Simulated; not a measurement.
# Tl2Ti2, PBE: a self-consistent calculation at fixed positions

Program: an electronic-structure code (development build), plane waves with its own PAW datasets. The cell is a known structure type with other elements put in, then strained and with its atoms displaced. It was generated, and needn't be a real material.

## Input

Lengths are in Å, energies in eV and positions fractional. Keys for the starting density, mixing and convergence are left out.

```yaml
crystal:
  lattice:
    - [4.932257, -0.085772, 0.00989]
    - [-0.085772, 5.060555, 0.013344]
    - [0.007949, 0.010725, 3.899432]
  atoms:
    - { symbol: Tl, position: [0.978534, 0.01897, 0.963308] }
    - { symbol: Ti, position: [0.982847, 0.489835, 0.548335] }
    - { symbol: Ti, position: [0.517641, 0.994675, 0.449132] }
    - { symbol: Tl, position: [0.422361, 0.500984, 0.936462] }
kpoints:
  mp_grid: { grid: [4, 4, 5], shift: [0.0, 0.5, 0.0] }
magnetization:
  spin_polarized: false
scf:
  occupations: { method: fermi_dirac }
  lower_state_search: "off"
hamiltonian:
  pseudopotentials: { kind: paw }
  xc: pbe
basis:
  ecutwfc: 420
```

## Result

- Free energy: -27885.7710 eV per cell, -6971.4428 eV per atom (its zero depends on the PAW datasets)
- Energy extrapolated to zero smearing: -27885.6547 eV per cell
- Valence electrons: 50
- k-points at the start of the run: 40
- Spin: not polarised

Electrons near each atom are the smooth valence density's integral over a sphere (radii in Å: Tl 1.40, Ti 1.40). The spheres may overlap, only waves up to 11 Å⁻¹ are summed, and the values aren't ionic charges.

| Atom | Electrons |
|---|---|
| Tl 1 | 11.37 |
| Ti 2 | 10.59 |
| Ti 3 | 10.49 |
| Tl 4 | 11.38 |

Long-wave Fourier components of the smooth valence density, as its integral over the cell times exp(-iG·r), in electrons:

| h k l | d, Å | Re | Im |
|---|---|---|---|
| 0 1 0 | 5.058 | -0.07 | -1.45 |
| 1 0 0 | 4.930 | 1.10 | -1.22 |
| 0 0 1 | 3.899 | 0.08 | 5.30 |
| 1 -1 0 | 3.593 | -1.16 | 6.83 |
| 1 1 0 | 3.471 | -0.84 | 3.10 |
| 0 1 1 | 3.096 | 0.75 | -6.25 |
| 0 1 -1 | 3.080 | -0.06 | 5.14 |
| 1 0 1 | 3.065 | 2.15 | 0.00 |
| 1 0 -1 | 3.052 | -0.10 | -7.29 |
| 1 -1 -1 | 2.643 | 23.7 | 0.01 |
| 1 -1 1 | 2.641 | 21.5 | 6.77 |
| 1 1 1 | 2.602 | 21.8 | 6.53 |
| 1 1 -1 | 2.584 | 22.8 | -0.28 |
| 0 2 0 | 2.529 | 23.4 | -0.17 |

This state isn't known to be the ground state.
